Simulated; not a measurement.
# Tm2, r2SCAN: a self-consistent calculation at fixed positions

Program: an electronic-structure code (development build), plane waves with its own PAW datasets. The cell is a known structure type with other elements put in, at an estimated volume. It was generated, and needn't be a real material.

## Input

Lengths are in Å, energies in eV and positions fractional. Keys for the starting density, mixing and convergence are left out.

```yaml
crystal:
  lattice:
    - [3.219808, 0.0, 0.0]
    - [-1.609904, 2.788438, 0.0]
    - [0.0, 0.0, 5.988602]
  atoms:
    - { symbol: Tm, position: [0.33333, 0.66667, 0.25] }
    - { symbol: Tm, position: [0.66666, 0.33333, 0.75] }
kpoints:
  mp_grid: { grid: [6, 6, 3], shift: [0.0, 0.0, 0.5] }
magnetization:
  spin_polarized: false
scf:
  occupations: { method: cold, width: 0.0259 }
  lower_state_search: standard
hamiltonian:
  pseudopotentials: { kind: paw }
  xc: r2scan
basis:
  ecutwfc: 500
```

## Result

- Free energy: -25843.1902 eV per cell, -12921.5951 eV per atom (its zero depends on the PAW datasets)
- Energy extrapolated to zero smearing: -25843.1894 eV per cell
- Valence electrons: 46
- k-points at the start of the run: 14
- Spin: not polarised

Electrons near each atom are the smooth valence density's integral over a sphere (radii in Å: Tm 1.40). The spheres may overlap, only waves up to 11 Å⁻¹ are summed, and the values aren't ionic charges.

| Atom | Electrons |
|---|---|
| Tm 1 | 20.99 |
| Tm 2 | 20.99 |

Long-wave Fourier components of the smooth valence density, as its integral over the cell times exp(-iG·r), in electrons:

| h k l | d, Å | Re | Im |
|---|---|---|---|
| 0 0 2 | 2.994 | -31.4 | 0.00 |
| 0 1 0 | 2.788 | -15.0 | 0.00 |
| 1 0 0 | 2.788 | -15.0 | 0.00 |
| 1 -1 0 | 2.788 | -15.0 | 0.00 |
| 0 1 1 | 2.528 | 24.5 | 0.00 |
| 0 1 -1 | 2.528 | -24.5 | 0.00 |
| 1 0 1 | 2.528 | -24.5 | 0.00 |
| 1 0 -1 | 2.528 | 24.5 | 0.00 |
| 1 -1 1 | 2.528 | 24.5 | 0.00 |
| 1 -1 -1 | 2.528 | -24.5 | 0.00 |
| 0 1 2 | 2.041 | 12.0 | 0.00 |
| 0 1 -2 | 2.041 | 12.0 | 0.00 |
| 1 0 2 | 2.041 | 12.0 | 0.00 |
| 1 0 -2 | 2.041 | 12.0 | 0.00 |

This state isn't known to be the ground state.
